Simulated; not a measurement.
# Zn2Ca2N2, PBE with spin-orbit coupling: a self-consistent calculation at fixed positions

Program: an electronic-structure code (development build), plane waves with its own PAW datasets. The cell is a known structure type with other elements put in, at an estimated volume, with no exact symmetry. It was generated, and needn't be a real material.

## Input

Lengths are in Å, energies in eV and positions fractional. Keys for the starting density, mixing and convergence are left out.

```yaml
crystal:
  lattice:
    - [3.41710946, -0.07251934, -0.00119569]
    - [-0.07251934, 3.4551944, -0.01825978]
    - [-0.0025304, -0.03865811, 7.17132024]
  atoms:
    - { symbol: Zn, position: [0.962435, 0.542027, 0.119158] }
    - { symbol: Zn, position: [0.497538, 0.999599, 0.927227] }
    - { symbol: Ca, position: [0.024875, 0.532875, 0.635324] }
    - { symbol: Ca, position: [0.474938, 0.952624, 0.355484] }
    - { symbol: "N", position: [0.002109, 0.501991, 0.330852] }
    - { symbol: "N", position: [0.428823, 0.020716, 0.634839] }
kpoints:
  mp_grid: { grid: [5, 5, 3], shift: [0.0, 0.0, 0.0] }
magnetization:
  noncollinear: true
  spin_orbit: true
scf:
  occupations: { method: fermi_dirac }
hamiltonian:
  pseudopotentials: { kind: paw_fr }
  xc: pbe
basis:
  ecutwfc: 420
```

## Result

- Free energy: -11039.6071 eV per cell, -1839.9345 eV per atom (its zero depends on the PAW datasets)
- Energy extrapolated to zero smearing: -11039.5664 eV per cell
- Valence electrons: 54
- k-points at the start of the run: 38
- Spin: spinor wavefunctions, with every site's spin moment under 0.01 μB

Electrons near each atom are the smooth valence density's integral over a sphere (radii in Å: Zn 1.40, Ca 1.40, N 1.02). The spheres may overlap, only waves up to 11 Å⁻¹ are summed, and the values aren't ionic charges.

| Atom | Electrons |
|---|---|
| Zn 1 | 12.55 |
| Zn 2 | 11.20 |
| Ca 3 | 8.97 |
| Ca 4 | 9.10 |
| N 5 | 5.24 |
| N 6 | 4.86 |

Long-wave Fourier components of the smooth valence density, as its integral over the cell times exp(-iG·r), in electrons:

| h k l | d, Å | Re | Im |
|---|---|---|---|
| 0 0 1 | 7.171 | 1.32 | -3.57 |
| 0 0 2 | 3.586 | 1.30 | -2.62 |
| 0 1 0 | 3.453 | 0.17 | 5.12 |
| 1 0 0 | 3.415 | 0.12 | -1.73 |
| 0 1 -1 | 3.124 | -1.00 | -6.39 |
| 0 1 1 | 3.098 | 3.74 | 6.64 |
| 1 0 -1 | 3.084 | -3.98 | 9.69 |
| 1 0 1 | 3.082 | 1.03 | -2.49 |
| 0 1 -2 | 2.501 | 3.62 | -17.2 |
| 1 -1 0 | 2.481 | -28.8 | -4.82 |
| 1 0 -2 | 2.474 | -5.35 | 17.8 |
| 0 1 2 | 2.474 | 5.87 | 16.5 |
| 1 0 2 | 2.471 | -4.10 | -16.7 |
| 0 0 3 | 2.390 | 10.1 | 3.93 |

This state isn't known to be the ground state.
